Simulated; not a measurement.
# Ga, LDA: a self-consistent calculation at fixed positions

Program: an electronic-structure code (development build), plane waves with its own PAW datasets. The system is an isolated atom, molecule or cluster in a periodic box.

## Input

Lengths are in Å, energies in eV and positions fractional. Keys for the starting density, mixing and convergence are left out.

```yaml
crystal:
  lattice:
    - [8.333944, 0.0, 0.0]
    - [0.0, 9.460163, 0.0]
    - [0.0, 0.0, 8.441572]
  atoms:
    - { symbol: Ga, position: [0.952296, 0.198465, 0.28806] }
kpoints:
  mp_grid: { grid: [1, 1, 1], shift: [0.0, 0.0, 0.0] }
magnetization:
  spin_polarized: false
scf:
  occupations: { method: fermi_dirac }
  lower_state_search: "off"
hamiltonian:
  pseudopotentials: { kind: paw }
  xc: lda
basis:
  ecutwfc: 420
```

## Result

- Free energy: -3703.6245 eV per cell, -3703.6245 eV per atom (its zero depends on the PAW datasets)
- Energy extrapolated to zero smearing: -3703.4895 eV per cell
- Valence electrons: 13
- k-points at the start of the run: 1
- Spin: not polarised

Electrons near each atom are the smooth valence density's integral over a sphere (radii in Å: Ga 1.40). The spheres may overlap, only waves up to 11 Å⁻¹ are summed, and the values aren't ionic charges.

| Atom | Electrons |
|---|---|
| Ga 1 | 11.51 |

Long-wave Fourier components of the smooth valence density, as its integral over the cell times exp(-iG·r), in electrons:

| h k l | d, Å | Re | Im |
|---|---|---|---|
| 0 1 0 | 9.460 | 3.93 | -11.7 |
| 0 0 1 | 8.442 | -2.89 | -11.9 |
| 1 0 0 | 8.334 | 11.6 | 3.60 |
| 0 1 1 | 6.298 | -11.6 | -0.98 |
| 0 1 -1 | 6.298 | 9.85 | 6.22 |
| 1 1 0 | 6.253 | 6.80 | -9.45 |
| 1 -1 0 | 6.253 | 0.28 | 11.6 |
| 1 0 1 | 5.931 | 0.70 | -11.5 |
| 1 0 -1 | 5.931 | -5.91 | 9.89 |
| 1 1 1 | 5.025 | -10.3 | -4.15 |
| 1 1 -1 | 5.025 | 7.19 | 8.40 |
| 1 -1 1 | 5.025 | 10.7 | -2.88 |
| 1 -1 -1 | 5.025 | -10.8 | -2.36 |
| 0 2 0 | 4.730 | -8.64 | -6.54 |

This state isn't known to be the ground state.
